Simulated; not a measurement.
# V4Zr2Cu2, r2SCAN: a self-consistent calculation at fixed positions

Program: an electronic-structure code (development build), plane waves with its own PAW datasets. The cell is a known structure type with other elements put in, at an estimated volume. It was generated, and needn't be a real material.

## Input

Lengths are in Å, energies in eV and positions fractional. Keys for the starting density, mixing and convergence are left out.

```yaml
crystal:
  lattice:
    - [3.850058, 0.0, 0.0]
    - [1.925029, -8.235081, 0.0]
    - [0.0, 0.0, -3.807935]
  atoms:
    - { symbol: V, position: [0.042, 0.916, 0.75] }
    - { symbol: V, position: [0.958, 0.084, 0.25] }
    - { symbol: Zr, position: [0.391, 0.218, 0.75] }
    - { symbol: Zr, position: [0.609, 0.782, 0.25] }
    - { symbol: V, position: [0.751, 0.498, 0.75] }
    - { symbol: V, position: [0.249, 0.502, 0.25] }
    - { symbol: Cu, position: [0.174, 0.652, 0.75] }
    - { symbol: Cu, position: [0.826, 0.348, 0.25] }
kpoints:
  mp_grid: { grid: [5, 3, 5], shift: [0.5, 0.0, 0.0] }
magnetization:
  spin_polarized: false
scf:
  occupations: { method: fermi_dirac }
  lower_state_search: "off"
hamiltonian:
  pseudopotentials: { kind: paw }
  xc: r2scan
basis:
  ecutwfc: 500
```

## Result

- Free energy: -33317.0315 eV per cell, -4164.6289 eV per atom (its zero depends on the PAW datasets)
- Energy extrapolated to zero smearing: -33316.8639 eV per cell
- Valence electrons: 114
- k-points at the start of the run: 24
- Spin: not polarised

Electrons near each atom are the smooth valence density's integral over a sphere (radii in Å: V 1.40, Zr 1.40, Cu 1.40). The spheres may overlap, only waves up to 11 Å⁻¹ are summed, and the values aren't ionic charges.

| Atom | Electrons |
|---|---|
| V 1 | 12.56 |
| V 2 | 12.56 |
| Zr 3 | 9.96 |
| Zr 4 | 9.96 |
| V 5 | 12.67 |
| V 6 | 12.67 |
| Cu 7 | 19.59 |
| Cu 8 | 19.59 |

Long-wave Fourier components of the smooth valence density, as its integral over the cell times exp(-iG·r), in electrons:

| h k l | d, Å | Re | Im |
|---|---|---|---|
| 0 1 0 | 8.235 | -20.1 | 0.00 |
| 0 2 0 | 4.117 | 4.66 | 0.00 |
| 1 0 0 | 3.749 | 21.9 | 0.00 |
| 1 1 0 | 3.749 | 21.9 | 0.00 |
| 0 1 1 | 3.456 | -20.7 | 0.00 |
| 0 1 -1 | 3.456 | 20.7 | 0.00 |
| 1 2 0 | 3.152 | -11.8 | 0.00 |
| 1 -1 0 | 3.152 | -11.8 | 0.00 |
| 0 2 1 | 2.796 | 16.6 | 0.00 |
| 0 2 -1 | 2.796 | -16.6 | 0.00 |
| 0 3 0 | 2.745 | 5.21 | 0.00 |
| 1 0 1 | 2.671 | 19.6 | 0.00 |
| 1 0 -1 | 2.671 | -19.6 | 0.00 |
| 1 1 1 | 2.671 | -19.6 | 0.00 |

This state isn't known to be the ground state.
